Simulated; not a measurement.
# Ge2Re2S2, PBE with spin-orbit coupling: a self-consistent calculation at fixed positions

Program: an electronic-structure code (development build), plane waves with its own PAW datasets. The cell is a known structure type with other elements put in, at an estimated volume. It was generated, and needn't be a real material.

## Input

Lengths are in Å, energies in eV and positions fractional. Keys for the starting density, mixing and convergence are left out.

```yaml
crystal:
  lattice:
    - [0.0, 3.643209, 0.0]
    - [3.643209, 0.0, 0.0]
    - [1.821604, 1.821604, -7.921999]
  atoms:
    - { symbol: Ge, position: [0.5, 0.0, 0.0] }
    - { symbol: Ge, position: [0.0, 0.5, 0.0] }
    - { symbol: Re, position: [0.1394, 0.1394, 0.7212], spin: 2, spin_axis: [0.21867, 0.21867, -0.95098] }
    - { symbol: Re, position: [0.8606, 0.8606, 0.2788], spin: 2, spin_axis: [0.21867, 0.21867, -0.95098] }
    - { symbol: S, position: [0.3113, 0.3113, 0.3774] }
    - { symbol: S, position: [0.6887, 0.6887, 0.6226] }
kpoints:
  mp_grid: { grid: [5, 5, 3], shift: [0.0, 0.0, 0.5] }
magnetization:
  noncollinear: true
  spin_orbit: true
scf:
  occupations: { method: fermi_dirac }
hamiltonian:
  pseudopotentials: { kind: paw_fr }
  xc: pbe
basis:
  ecutwfc: 420
```

## Result

- Free energy: -32180.2460 eV per cell, -5363.3743 eV per atom (its zero depends on the PAW datasets)
- Energy extrapolated to zero smearing: -32180.1307 eV per cell
- Valence electrons: 70
- k-points at the start of the run: 24
- Spin: spinor wavefunctions
- Total spin moment of the cell: about (0.0, 0.0, 0.0) μB

Electrons near each atom are the smooth valence density's integral over a sphere (radii in Å: Ge 1.40, Re 1.40, S 1.32). The spheres may overlap, only waves up to 11 Å⁻¹ are summed, and the values aren't ionic charges. The spin moments are the program's own, under a smooth weight round each atom that overlaps its neighbours', so an atom can show some of a neighbour's spin and they needn't add up to the total.

| Atom | Electrons | Spin moment (x, y, z), μB |
|---|---|---|
| Ge 1 | 13.12 | 0.00, 0.00, 0.00 |
| Ge 2 | 13.12 | 0.00, 0.00, 0.00 |
| Re 3 | 13.27 | -0.01, -0.01, -0.01 |
| Re 4 | 13.27 | -0.01, -0.01, -0.01 |
| S 5 | 5.26 | 0.00, 0.00, 0.00 |
| S 6 | 5.26 | 0.00, 0.00, 0.00 |

Long-wave Fourier components of the smooth valence density, as its integral over the cell times exp(-iG·r), in electrons:

| h k l | d, Å | Re | Im |
|---|---|---|---|
| 0 0 1 | 7.922 | 13.7 | 0.00 |
| 0 0 2 | 3.961 | 2.88 | 0.00 |
| 0 1 0 | 3.551 | 9.83 | 0.00 |
| 1 0 0 | 3.551 | 9.83 | 0.00 |
| 0 1 1 | 3.551 | 9.83 | 0.00 |
| 1 0 1 | 3.551 | 9.83 | 0.00 |
| 0 1 -1 | 2.999 | -9.50 | 0.00 |
| 1 0 -1 | 2.999 | -9.50 | 0.00 |
| 0 1 2 | 2.999 | -9.50 | 0.00 |
| 1 0 2 | 2.999 | -9.50 | 0.00 |
| 0 0 3 | 2.641 | 27.6 | 0.00 |
| 1 -1 0 | 2.576 | -0.15 | 0.00 |
| 1 1 1 | 2.576 | -0.16 | 0.00 |
| 1 1 0 | 2.450 | -21.6 | 0.00 |

A later search on this cell and these settings reached a state 3.6 meV per atom lower, so the state above isn't the ground state.
